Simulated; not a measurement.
# Au2Br6Cs2, a composed functional +U: a self-consistent calculation at fixed positions

Program: an electronic-structure code (development build), plane waves with its own PAW datasets. The cell is strained, with displaced atoms. It was generated, and needn't be a real material.

## Input

Lengths are in Å, energies in eV and positions fractional. Keys for the starting density, mixing and convergence are left out.

```yaml
crystal:
  lattice:
    - [-0.008473, 7.977228, -0.019445]
    - [8.059086, -0.008473, -0.028304]
    - [4.045931, 3.998547, -5.882642]
  atoms:
    - { symbol: Au, position: [0.997216, 0.999198, 0.012557] }
    - { symbol: Au, position: [0.497911, 0.502675, 0.000541] }
    - { symbol: Br, position: [0.233915, 0.228228, 0.990625] }
    - { symbol: Br, position: [0.22668, 0.769532, 0.016158] }
    - { symbol: Br, position: [0.79303, 0.770408, 0.004657] }
    - { symbol: Br, position: [0.785693, 0.223804, 0.98986] }
    - { symbol: Br, position: [0.701337, 0.704265, 0.596508] }
    - { symbol: Br, position: [0.29507, 0.288997, 0.434097] }
    - { symbol: Cs, position: [0.76171, 0.241343, 0.506122] }
    - { symbol: Cs, position: [0.23771, 0.752393, 0.500684] }
kpoints:
  mp_grid: { grid: [3, 3, 3], shift: [0.0, 0.5, 0.0] }
magnetization:
  spin_polarized: false
scf:
  occupations: { method: gaussian, width: 0.0191 }
  lower_state_search: "off"
hamiltonian:
  pseudopotentials: { kind: paw }
  xc:
    exchange: { pbe: { weight: 1.0, kappa: 1.227, mu: 0.1685 } }
    correlation: pbe
  hubbard:
    projectors: all-electron-ortho-atomic
    sites: [{ species: Au, l: d, u_eff: 2.67 }]
basis:
  ecutwfc: 420
```

## Result

- Free energy: -53951.6660 eV per cell, -5395.1666 eV per atom (its zero depends on the PAW datasets)
- Energy extrapolated to zero smearing: -53951.6660 eV per cell
- Valence electrons: 98
- k-points at the start of the run: 14
- Spin: not polarised

Electrons near each atom are the smooth valence density's integral over a sphere (radii in Å: Au 1.40, Br 1.40, Cs 1.40). The spheres may overlap, only waves up to 11 Å⁻¹ are summed, and the values aren't ionic charges.

| Atom | Electrons |
|---|---|
| Au 1 | 17.82 |
| Au 2 | 17.81 |
| Br 3 | 6.05 |
| Br 4 | 6.01 |
| Br 5 | 6.05 |
| Br 6 | 6.06 |
| Br 7 | 6.16 |
| Br 8 | 6.06 |
| Cs 9 | 6.68 |
| Cs 10 | 6.68 |

Eigenvalues of the Hubbard occupation matrices (for one spin):

- Au 1 5d: 0.79 0.98 1.00 1.00 1.00
- Au 2 5d: 0.89 0.98 1.00 1.00 1.00

Long-wave Fourier components of the smooth valence density, as its integral over the cell times exp(-iG·r), in electrons:

| h k l | d, Å | Re | Im |
|---|---|---|---|
| 0 1 1 | 6.662 | 1.52 | -0.61 |
| 0 1 0 | 6.618 | 0.54 | 0.34 |
| 1 0 1 | 6.609 | 0.00 | -1.20 |
| 1 0 0 | 6.579 | 1.86 | -0.27 |
| 0 0 1 | 5.859 | 32.6 | -0.19 |
| 1 -1 0 | 5.676 | 31.8 | 0.46 |
| 1 1 1 | 5.663 | 31.8 | -1.47 |
| 1 1 2 | 4.089 | 30.9 | -1.11 |
| 1 -1 -1 | 4.079 | 31.3 | 0.62 |
| 1 -1 1 | 4.073 | 30.5 | -0.09 |
| 1 1 0 | 4.055 | 31.1 | 0.75 |
| 0 2 1 | 4.029 | 30.2 | -2.17 |
| 2 0 1 | 3.989 | 30.1 | 0.91 |
| 0 1 2 | 3.525 | 8.61 | -2.56 |

This state isn't known to be the ground state.
